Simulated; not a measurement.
# Li2PbSiS4, r2SCAN: a self-consistent calculation at fixed positions

Program: an electronic-structure code (development build), plane waves with its own PAW datasets. The cell is strained, with displaced atoms. It was generated, and needn't be a real material.

## Input

Lengths are in Å, energies in eV and positions fractional. Keys for the starting density, mixing and convergence are left out.

```yaml
crystal:
  lattice:
    - [-3.132387, 3.242326, 3.790698]
    - [3.268027, -3.17282, 3.845958]
    - [3.152783, 3.193216, -3.73262]
  atoms:
    - { symbol: Li, position: [0.762088, 0.246558, 0.502043] }
    - { symbol: Li, position: [0.276093, 0.769603, 0.521422] }
    - { symbol: Pb, position: [0.501788, 0.508359, 0.026742] }
    - { symbol: Si, position: [0.972068, 0.97133, 0.982451] }
    - { symbol: S, position: [0.347595, 0.354724, 0.405861] }
    - { symbol: S, position: [0.654122, 0.037891, 0.998068] }
    - { symbol: S, position: [0.94093, 0.93427, 0.580348] }
    - { symbol: S, position: [0.024313, 0.635436, 0.973928] }
kpoints:
  mp_grid: { grid: [4, 4, 4], shift: [0.0, 0.5, 0.0] }
magnetization:
  spin_polarized: false
scf:
  occupations: { method: fermi_dirac }
  lower_state_search: "off"
hamiltonian:
  pseudopotentials: { kind: paw }
  xc: r2scan
basis:
  ecutwfc: 500
```

## Result

- Free energy: -16601.5940 eV per cell, -2075.1993 eV per atom (its zero depends on the PAW datasets)
- Energy extrapolated to zero smearing: -16601.5940 eV per cell
- Valence electrons: 48
- k-points at the start of the run: 32
- Spin: not polarised

Electrons near each atom are the smooth valence density's integral over a sphere (radii in Å: Li 1.40, Pb 1.40, Si 1.40, S 1.32). The spheres may overlap, only waves up to 11 Å⁻¹ are summed, and the values aren't ionic charges.

| Atom | Electrons |
|---|---|
| Li 1 | 2.90 |
| Li 2 | 2.85 |
| Pb 3 | 11.80 |
| Si 4 | 4.06 |
| S 5 | 5.34 |
| S 6 | 5.58 |
| S 7 | 5.45 |
| S 8 | 5.52 |

Long-wave Fourier components of the smooth valence density, as its integral over the cell times exp(-iG·r), in electrons:

| h k l | d, Å | Re | Im |
|---|---|---|---|
| 0 1 0 | 5.000 | -5.22 | 1.52 |
| 1 0 0 | 4.964 | -4.99 | 1.53 |
| 0 1 -1 | 4.877 | -4.69 | -0.49 |
| 1 0 -1 | 4.829 | -5.10 | -0.99 |
| 0 0 1 | 4.557 | 8.82 | -0.69 |
| 1 -1 0 | 4.531 | 9.86 | 0.84 |
| 1 1 -1 | 3.816 | 1.71 | 1.51 |
| 1 -1 1 | 3.217 | 3.67 | -1.92 |
| 1 -1 -1 | 3.209 | 2.73 | 2.25 |
| 1 1 0 | 2.982 | 10.7 | 8.43 |
| 0 2 -1 | 2.937 | 11.9 | -7.97 |
| 2 0 -1 | 2.901 | 11.5 | -7.61 |
| 1 1 -2 | 2.873 | 11.3 | 10.7 |
| 0 1 1 | 2.729 | -7.99 | 5.22 |

This state isn't known to be the ground state.
